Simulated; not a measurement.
# O4H8, PBE: a self-consistent calculation at fixed positions

Program: an electronic-structure code (development build), plane waves with its own PAW datasets. The cell matches entry 1011063 of the Crystallography Open Database, at 1.006 times its volume per atom.

## Input

Lengths are in Å, energies in eV and positions fractional. Keys for the starting density, mixing and convergence are left out.

```yaml
crystal:
  lattice:
    - [0.0, 4.508978, 0.0]
    - [3.907781, -2.254489, 0.0]
    - [0.0, 0.0, -5.571092]
  atoms:
    - { symbol: O, position: [0.372, 0.334, 0.822] }
    - { symbol: O, position: [0.628, 0.666, 0.322] }
    - { symbol: O, position: [0.962, 0.334, 0.178] }
    - { symbol: O, position: [0.038, 0.666, 0.678] }
    - { symbol: H, position: [0.167, 0.334, 0.0] }
    - { symbol: H, position: [0.833, 0.666, 0.5] }
    - { symbol: H, position: [0.25, 0.0, 0.75] }
    - { symbol: H, position: [0.75, 0.0, 0.25] }
    - { symbol: H, position: [0.705, 0.5, 0.75] }
    - { symbol: H, position: [0.295, 0.5, 0.25] }
    - { symbol: H, position: [0.795, 0.5, 0.25] }
    - { symbol: H, position: [0.205, 0.5, 0.75] }
kpoints:
  mp_grid: { grid: [5, 5, 3], shift: [0.0, 0.0, 0.5] }
magnetization:
  spin_polarized: false
scf:
  occupations: { method: fermi_dirac }
  lower_state_search: "off"
hamiltonian:
  pseudopotentials: { kind: paw }
  xc: pbe
basis:
  ecutwfc: 420
```

## Result

- Free energy: -2393.4350 eV per cell, -199.4529 eV per atom (its zero depends on the PAW datasets)
- Energy extrapolated to zero smearing: -2393.4350 eV per cell
- Valence electrons: 32
- k-points at the start of the run: 18
- Spin: not polarised

Electrons near each atom are the smooth valence density's integral over a sphere (radii in Å: O 0.95, H 0.66). The spheres may overlap, only waves up to 11 Å⁻¹ are summed, and the values aren't ionic charges.

| Atom | Electrons |
|---|---|
| O 1 | 5.67 |
| O 2 | 5.67 |
| O 3 | 5.67 |
| O 4 | 5.67 |
| H 5 | 0.60 |
| H 6 | 0.60 |
| H 7 | 0.56 |
| H 8 | 0.56 |
| H 9 | 0.59 |
| H 10 | 0.59 |
| H 11 | 0.59 |
| H 12 | 0.59 |

Long-wave Fourier components of the smooth valence density, as the integral over the cell of the density times exp(-iG·r), in electrons:

| h k l | d, Å | Re | Im |
|---|---|---|---|
| 0 1 0 | 3.908 | -12.2 | 0.00 |
| 1 0 0 | 3.906 | 3.53 | 0.00 |
| 1 -1 0 | 3.906 | 3.53 | 0.00 |
| 0 1 1 | 3.199 | 0.00 | -7.95 |
| 0 1 -1 | 3.199 | 0.00 | -7.95 |
| 1 0 1 | 3.198 | 9.06 | -2.78 |
| 1 0 -1 | 3.198 | -9.06 | -2.78 |
| 1 -1 1 | 3.198 | 9.06 | 2.78 |
| 1 -1 -1 | 3.198 | -9.06 | 2.78 |
| 0 0 2 | 2.785 | -12.2 | 0.00 |
| 0 1 2 | 2.268 | 4.69 | 0.00 |
| 0 1 -2 | 2.268 | 4.69 | 0.00 |
| 1 0 2 | 2.268 | -0.91 | -9.15 |
| 1 0 -2 | 2.268 | -0.91 | 9.15 |

This state isn't known to be the ground state.
